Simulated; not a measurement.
# Cr2Na4F8, r2SCAN: a self-consistent calculation at fixed positions

Program: an electronic-structure code (development build), plane waves with its own PAW datasets. The cell is strained, with displaced atoms. It was generated, and needn't be a real material.

## Input

Lengths are in Å, energies in eV and positions fractional. Keys for the starting density, mixing and convergence are left out.

```yaml
crystal:
  lattice:
    - [3.4563, 0.042509, -0.015787]
    - [0.121241, 9.609713, -0.18342]
    - [-0.317461, -0.112256, 5.755865]
  atoms:
    - { symbol: Cr, position: [0.981608, 0.01299, 0.987452] }
    - { symbol: Cr, position: [0.9799, 0.509109, 0.499168] }
    - { symbol: Na, position: [0.564537, 0.170624, 0.419955] }
    - { symbol: Na, position: [0.487687, 0.671987, 0.083305] }
    - { symbol: Na, position: [0.484717, 0.805215, 0.552895] }
    - { symbol: Na, position: [0.481018, 0.313096, 0.923975] }
    - { symbol: F, position: [0.587954, 0.446573, 0.26125] }
    - { symbol: F, position: [0.426744, 0.963082, 0.239704] }
    - { symbol: F, position: [0.398923, 0.563398, 0.715803] }
    - { symbol: F, position: [0.56184, 0.061325, 0.75539] }
    - { symbol: F, position: [0.025622, 0.200461, 0.099107] }
    - { symbol: F, position: [0.941418, 0.679209, 0.36037] }
    - { symbol: F, position: [0.025583, 0.801095, 0.844546] }
    - { symbol: F, position: [0.992189, 0.310563, 0.637663] }
kpoints:
  mp_grid: { grid: [5, 2, 3], shift: [0.5, 0.0, 0.5] }
magnetization:
  spin_polarized: false
scf:
  occupations: { method: fermi_dirac }
  lower_state_search: "off"
hamiltonian:
  pseudopotentials: { kind: paw }
  xc: r2scan
basis:
  ecutwfc: 500
```

## Result

- Free energy: -19207.0746 eV per cell, -1371.9339 eV per atom (its zero depends on the PAW datasets)
- Energy extrapolated to zero smearing: -19206.8186 eV per cell
- Valence electrons: 120
- k-points at the start of the run: 16
- Spin: not polarised

Electrons near each atom are the smooth valence density's integral over a sphere (radii in Å: Cr 1.40, Na 1.40, F 0.96). The spheres may overlap, only waves up to 11 Å⁻¹ are summed, and the values aren't ionic charges.

| Atom | Electrons |
|---|---|
| Cr 1 | 13.33 |
| Cr 2 | 13.69 |
| Na 3 | 8.32 |
| Na 4 | 8.32 |
| Na 5 | 8.29 |
| Na 6 | 8.36 |
| F 7 | 6.74 |
| F 8 | 6.71 |
| F 9 | 6.75 |
| F 10 | 6.73 |
| F 11 | 6.77 |
| F 12 | 6.80 |
| F 13 | 6.72 |
| F 14 | 6.73 |

Long-wave Fourier components of the smooth valence density, as its integral over the cell times exp(-iG·r), in electrons:

| h k l | d, Å | Re | Im |
|---|---|---|---|
| 0 1 0 | 9.602 | -1.34 | -0.96 |
| 0 0 1 | 5.751 | -1.23 | 0.87 |
| 0 1 -1 | 5.018 | 19.4 | -6.06 |
| 0 1 1 | 4.854 | 20.9 | -3.38 |
| 0 2 0 | 4.801 | 3.84 | -8.25 |
| 0 2 -1 | 3.756 | 4.95 | 2.79 |
| 0 2 1 | 3.619 | -8.10 | -2.80 |
| 1 0 0 | 3.450 | -4.73 | 2.92 |
| 1 1 0 | 3.270 | 3.39 | -0.97 |
| 1 -1 0 | 3.223 | -6.31 | 0.52 |
| 0 3 0 | 3.201 | 3.32 | -1.68 |
| 1 0 -1 | 3.038 | -3.22 | -8.81 |
| 1 1 -1 | 2.931 | 39.6 | -2.03 |
| 1 0 1 | 2.884 | 5.90 | -1.68 |

This state isn't known to be the ground state.
